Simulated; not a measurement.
# Sn2Au2Mg2Sb, r2SCAN: a self-consistent calculation at fixed positions

Program: an electronic-structure code (development build), plane waves with its own PAW datasets. The cell is a crystal's, with a point defect. It was generated, and needn't be a real material.

## Input

Lengths are in Å, energies in eV and positions fractional. Keys for the starting density, mixing and convergence are left out.

```yaml
crystal:
  lattice:
    - [-3.520012, -0.037392, 3.217948]
    - [3.662461, 0.163023, 3.360398]
    - [0.200415, 6.956318, 0.12563]
  atoms:
    - { symbol: Sn, position: [0.000174, 0.021025, 0.99188] }
    - { symbol: Sn, position: [0.501719, 0.511963, 0.468454] }
    - { symbol: Au, position: [0.048183, 0.487246, 0.230188] }
    - { symbol: Au, position: [0.490603, 0.035212, 0.721774] }
    - { symbol: Mg, position: [0.992917, 0.971947, 0.540218] }
    - { symbol: Mg, position: [0.509284, 0.520909, 0.00535] }
    - { symbol: Sb, position: [0.943254, 0.527278, 0.820358] }
kpoints:
  mp_grid: { grid: [4, 4, 3], shift: [0.0, 0.0, 0.0] }
magnetization:
  spin_polarized: false
scf:
  occupations: { method: methfessel_paxton, width: 0.078 }
  lower_state_search: "off"
hamiltonian:
  pseudopotentials: { kind: paw }
  xc: r2scan
basis:
  ecutwfc: 500
```

## Result

- Free energy: -48755.4131 eV per cell, -6965.0590 eV per atom (its zero depends on the PAW datasets)
- Energy extrapolated to zero smearing: -48755.4132 eV per cell
- Valence electrons: 101
- k-points at the start of the run: 26
- Spin: not polarised

Electrons near each atom are the smooth valence density's integral over a sphere (radii in Å: Sn 1.40, Au 1.40, Mg 1.40, Sb 1.40). The spheres may overlap, only waves up to 11 Å⁻¹ are summed, and the values aren't ionic charges.

| Atom | Electrons |
|---|---|
| Sn 1 | 12.30 |
| Sn 2 | 12.17 |
| Au 3 | 17.91 |
| Au 4 | 17.90 |
| Mg 5 | 8.83 |
| Mg 6 | 9.06 |
| Sb 7 | 13.36 |

Long-wave Fourier components of the smooth valence density, as its integral over the cell times exp(-iG·r), in electrons:

| h k l | d, Å | Re | Im |
|---|---|---|---|
| 0 0 1 | 6.945 | 5.30 | 12.1 |
| 0 1 0 | 4.944 | -12.3 | -0.70 |
| 1 0 0 | 4.751 | 10.3 | -0.46 |
| 0 1 1 | 4.157 | -4.28 | 22.2 |
| 1 0 -1 | 3.942 | 19.6 | 14.9 |
| 0 1 -1 | 3.909 | -4.68 | -23.8 |
| 1 0 1 | 3.901 | 5.84 | -12.4 |
| 1 -1 0 | 3.585 | -0.55 | -2.49 |
| 0 0 2 | 3.472 | 0.04 | 0.17 |
| 1 1 0 | 3.286 | -2.56 | 1.35 |
| 1 -1 -1 | 3.260 | -15.2 | 8.60 |
| 1 -1 1 | 3.116 | 10.1 | -5.94 |
| 1 1 1 | 3.011 | -0.93 | -11.6 |
| 0 1 2 | 2.932 | 3.95 | -9.16 |

This state isn't known to be the ground state.
